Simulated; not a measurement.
# Ga9K3, PBE: a self-consistent calculation at fixed positions

Program: an electronic-structure code (development build), plane waves with its own PAW datasets. The cell is strained, with displaced atoms. It was generated, and needn't be a real material.

## Input

Lengths are in Å, energies in eV and positions fractional. Keys for the starting density, mixing and convergence are left out.

```yaml
crystal:
  lattice:
    - [-0.017618, 6.101923, 0.072708]
    - [6.216991, -0.017618, 0.128877]
    - [2.947787, 2.956456, -6.922812]
  atoms:
    - { symbol: Ga, position: [0.371529, 0.7154, 0.270676] }
    - { symbol: Ga, position: [0.328781, 0.625559, 0.783269] }
    - { symbol: Ga, position: [0.388378, 0.047624, 0.223086] }
    - { symbol: Ga, position: [0.918118, 0.586813, 0.761964] }
    - { symbol: Ga, position: [0.214231, 0.389609, 0.590277] }
    - { symbol: Ga, position: [0.524982, 0.785097, 0.476265] }
    - { symbol: Ga, position: [0.271538, 0.032487, 0.541661] }
    - { symbol: Ga, position: [0.9453, 0.69943, 0.50786] }
    - { symbol: K, position: [0.88045, 0.404306, 0.216878] }
    - { symbol: K, position: [0.617897, 0.105741, 0.728444] }
    - { symbol: K, position: [0.989404, 0.943923, 0.013986] }
    - { symbol: Ga, position: [0.507899, 0.499176, 0.007025] }
kpoints:
  mp_grid: { grid: [3, 3, 3], shift: [0.5, 0.0, 0.5] }
magnetization:
  spin_polarized: false
scf:
  occupations: { method: fermi_dirac }
  lower_state_search: "off"
hamiltonian:
  pseudopotentials: { kind: paw }
  xc: pbe
basis:
  ecutwfc: 420
```

## Result

- Free energy: -38655.4752 eV per cell, -3221.2896 eV per atom (its zero depends on the PAW datasets)
- Energy extrapolated to zero smearing: -38655.4450 eV per cell
- Valence electrons: 144
- k-points at the start of the run: 14
- Spin: not polarised

Electrons near each atom are the smooth valence density's integral over a sphere (radii in Å: Ga 1.40, K 1.40). The spheres may overlap, only waves up to 11 Å⁻¹ are summed, and the values aren't ionic charges.

| Atom | Electrons |
|---|---|
| Ga 1 | 12.73 |
| Ga 2 | 12.39 |
| Ga 3 | 12.61 |
| Ga 4 | 12.83 |
| Ga 5 | 12.24 |
| Ga 6 | 12.60 |
| Ga 7 | 12.28 |
| Ga 8 | 12.70 |
| K 9 | 7.88 |
| K 10 | 7.89 |
| K 11 | 7.87 |
| Ga 12 | 12.10 |

Long-wave Fourier components of the smooth valence density, as its integral over the cell times exp(-iG·r), in electrons:

| h k l | d, Å | Re | Im |
|---|---|---|---|
| 0 0 1 | 7.017 | -21.3 | 7.21 |
| 0 1 0 | 5.772 | -13.3 | 28.7 |
| 1 0 0 | 5.645 | -16.1 | -26.3 |
| 0 1 1 | 5.594 | -9.21 | -28.4 |
| 1 0 1 | 5.546 | -5.77 | 28.2 |
| 1 -1 0 | 4.367 | -10.8 | -3.33 |
| 1 1 1 | 4.339 | 8.07 | 0.41 |
| 0 1 -1 | 3.816 | -8.78 | 5.71 |
| 1 1 0 | 3.770 | -9.34 | -8.85 |
| 1 0 -1 | 3.757 | -1.72 | -0.29 |
| 1 -1 1 | 3.729 | 7.43 | 3.42 |
| 1 -1 -1 | 3.687 | 12.2 | -6.23 |
| 1 0 2 | 3.670 | -3.22 | -3.78 |
| 0 1 2 | 3.663 | -10.3 | 0.20 |

This state isn't known to be the ground state.
